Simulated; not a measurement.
# CeB6, PBE: a self-consistent calculation at fixed positions

Program: an electronic-structure code (development build), plane waves with its own PAW datasets. The cell matches entry 2103136 of the Crystallography Open Database, at 1.006 times its volume per atom.

## Input

Lengths are in Å, energies in eV and positions fractional. Keys for the starting density, mixing and convergence are left out.

```yaml
crystal:
  lattice:
    - [4.14961821, 0.0, 0.0]
    - [0.0, 4.14961821, 0.0]
    - [0.0, 0.0, 4.14961821]
  atoms:
    - { symbol: Ce, position: [0.5, 0.5, 0.5] }
    - { symbol: B, position: [0.0, 0.0, 0.2989] }
    - { symbol: B, position: [0.0, 0.0, 0.7011] }
    - { symbol: B, position: [0.2989, 0.0, 0.0] }
    - { symbol: B, position: [0.7011, 0.0, 0.0] }
    - { symbol: B, position: [0.0, 0.2989, 0.0] }
    - { symbol: B, position: [0.0, 0.7011, 0.0] }
kpoints:
  mp_grid: { grid: [4, 4, 4], shift: [0.5, 0.5, 0.5] }
magnetization:
  spin_polarized: true
scf:
  occupations: { method: fermi_dirac }
hamiltonian:
  pseudopotentials: { kind: paw }
  xc: pbe
basis:
  ecutwfc: 420
```

## Result

- Free energy: -7514.7628 eV per cell, -1073.5375 eV per atom (its zero depends on the PAW datasets)
- Energy extrapolated to zero smearing: -7514.6687 eV per cell
- Valence electrons: 30
- k-points at the start of the run: 4
- Spin: collinear
- Total spin moment of the cell: about 1.1 μB

Electrons near each atom are the smooth valence density's integral over a sphere (radii in Å: Ce 1.40, B 1.15). The spheres may overlap, only waves up to 11 Å⁻¹ are summed, and the values aren't ionic charges. The spin moments are the program's own, from other spheres that don't overlap.

| Atom | Electrons | Spin moment, μB |
|---|---|---|
| Ce 1 | 9.29 | 0.93 |
| B 2 | 3.59 | 0.00 |
| B 3 | 3.59 | 0.00 |
| B 4 | 3.59 | 0.00 |
| B 5 | 3.59 | 0.00 |
| B 6 | 3.59 | 0.00 |
| B 7 | 3.59 | 0.00 |

Long-wave Fourier components of the smooth valence density, as its integral over the cell times exp(-iG·r), in electrons:

| h k l | d, Å | Re | Im |
|---|---|---|---|
| 0 0 1 | 4.150 | -0.06 | 0.00 |
| 0 1 0 | 4.150 | -0.06 | 0.00 |
| 1 0 0 | 4.150 | -0.06 | 0.00 |
| 0 1 1 | 2.934 | 5.46 | 0.00 |
| 0 1 -1 | 2.934 | 5.46 | 0.00 |
| 1 0 1 | 2.934 | 5.46 | 0.00 |
| 1 0 -1 | 2.934 | 5.46 | 0.00 |
| 1 1 0 | 2.934 | 5.46 | 0.00 |
| 1 -1 0 | 2.934 | 5.46 | 0.00 |
| 1 1 1 | 2.396 | -4.64 | 0.00 |
| 1 1 -1 | 2.396 | -4.64 | 0.00 |
| 1 -1 1 | 2.396 | -4.64 | 0.00 |
| 1 -1 -1 | 2.396 | -4.64 | 0.00 |
| 0 0 2 | 2.075 | 3.32 | 0.00 |

This state isn't known to be the ground state. An open f shell has many self-consistent states, and a run often ends in a higher one.
